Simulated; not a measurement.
# Tb3P2O8, a composed functional: a self-consistent calculation at fixed positions

Program: an electronic-structure code (development build), plane waves with its own PAW datasets. The cell is a known structure type with other elements put in, at an estimated volume. It was generated, and needn't be a real material.

## Input

Lengths are in Å, energies in eV and positions fractional. Keys for the starting density, mixing and convergence are left out.

```yaml
crystal:
  lattice:
    - [5.25595674, 0.0, 0.0]
    - [-2.62797837, 4.55179502, 0.0]
    - [-2.62797837, 1.51726501, 6.23310662]
  atoms:
    - { symbol: Tb, position: [0.0, 0.0, 0.0] }
    - { symbol: Tb, position: [0.2036, 0.7964, 0.6108] }
    - { symbol: Tb, position: [0.7964, 0.2036, 0.3892] }
    - { symbol: P, position: [0.4052, 0.5948, 0.2156] }
    - { symbol: P, position: [0.5948, 0.4052, 0.7844] }
    - { symbol: O, position: [0.3235, 0.6765, 0.9705] }
    - { symbol: O, position: [0.6765, 0.3235, 0.0295] }
    - { symbol: O, position: [0.2736, 0.7264, 0.2981] }
    - { symbol: O, position: [0.2736, 0.2491, 0.2981] }
    - { symbol: O, position: [0.7509, 0.7264, 0.2981] }
    - { symbol: O, position: [0.7264, 0.2736, 0.7019] }
    - { symbol: O, position: [0.2491, 0.2736, 0.7019] }
    - { symbol: O, position: [0.7264, 0.7509, 0.7019] }
kpoints:
  mp_grid: { grid: [4, 4, 3], shift: [0.5, 0.5, 0.5] }
magnetization:
  spin_polarized: false
scf:
  occupations: { method: fermi_dirac }
  lower_state_search: standard
hamiltonian:
  pseudopotentials: { kind: paw }
  xc: { exchange: r2scan, correlation: pbesol }
basis:
  ecutwfc: 500
```

## Result

- Free energy: -35988.7269 eV per cell, -2768.3636 eV per atom (its zero depends on the PAW datasets)
- Energy extrapolated to zero smearing: -35988.3824 eV per cell
- Valence electrons: 115
- k-points at the start of the run: 24 (the crystal's symmetry wasn't imposed)
- Spin: not polarised

Electrons near each atom are the smooth valence density's integral over a sphere (radii in Å: Tb 1.40, P 1.39, O 0.95). The spheres may overlap, only waves up to 11 Å⁻¹ are summed, and the values aren't ionic charges.

| Atom | Electrons |
|---|---|
| Tb 1 | 16.93 |
| Tb 2 | 17.00 |
| Tb 3 | 17.00 |
| P 4 | 9.97 |
| P 5 | 9.97 |
| O 6 | 5.98 |
| O 7 | 5.98 |
| O 8 | 5.99 |
| O 9 | 5.99 |
| O 10 | 5.99 |
| O 11 | 5.99 |
| O 12 | 5.99 |
| O 13 | 5.99 |

Long-wave Fourier components of the smooth valence density, as its integral over the cell times exp(-iG·r), in electrons:

| h k l | d, Å | Re | Im |
|---|---|---|---|
| 0 0 1 | 6.233 | -6.26 | 0.00 |
| 0 1 0 | 4.423 | 10.7 | 0.00 |
| 1 0 0 | 4.423 | 10.7 | 0.00 |
| 1 -1 -1 | 4.423 | 10.7 | 0.00 |
| 0 1 1 | 4.093 | -3.31 | 0.00 |
| 1 -1 0 | 4.093 | -3.32 | 0.00 |
| 1 0 -1 | 4.093 | -3.31 | 0.00 |
| 0 1 -1 | 3.261 | 9.01 | 0.00 |
| 1 0 1 | 3.261 | 9.01 | 0.00 |
| 1 -1 -2 | 3.261 | 9.01 | 0.00 |
| 0 0 2 | 3.117 | -0.78 | 0.00 |
| 0 1 2 | 2.890 | 27.5 | 0.00 |
| 1 0 -2 | 2.890 | 27.5 | 0.00 |
| 1 -1 1 | 2.890 | 27.5 | 0.00 |

This state isn't known to be the ground state.
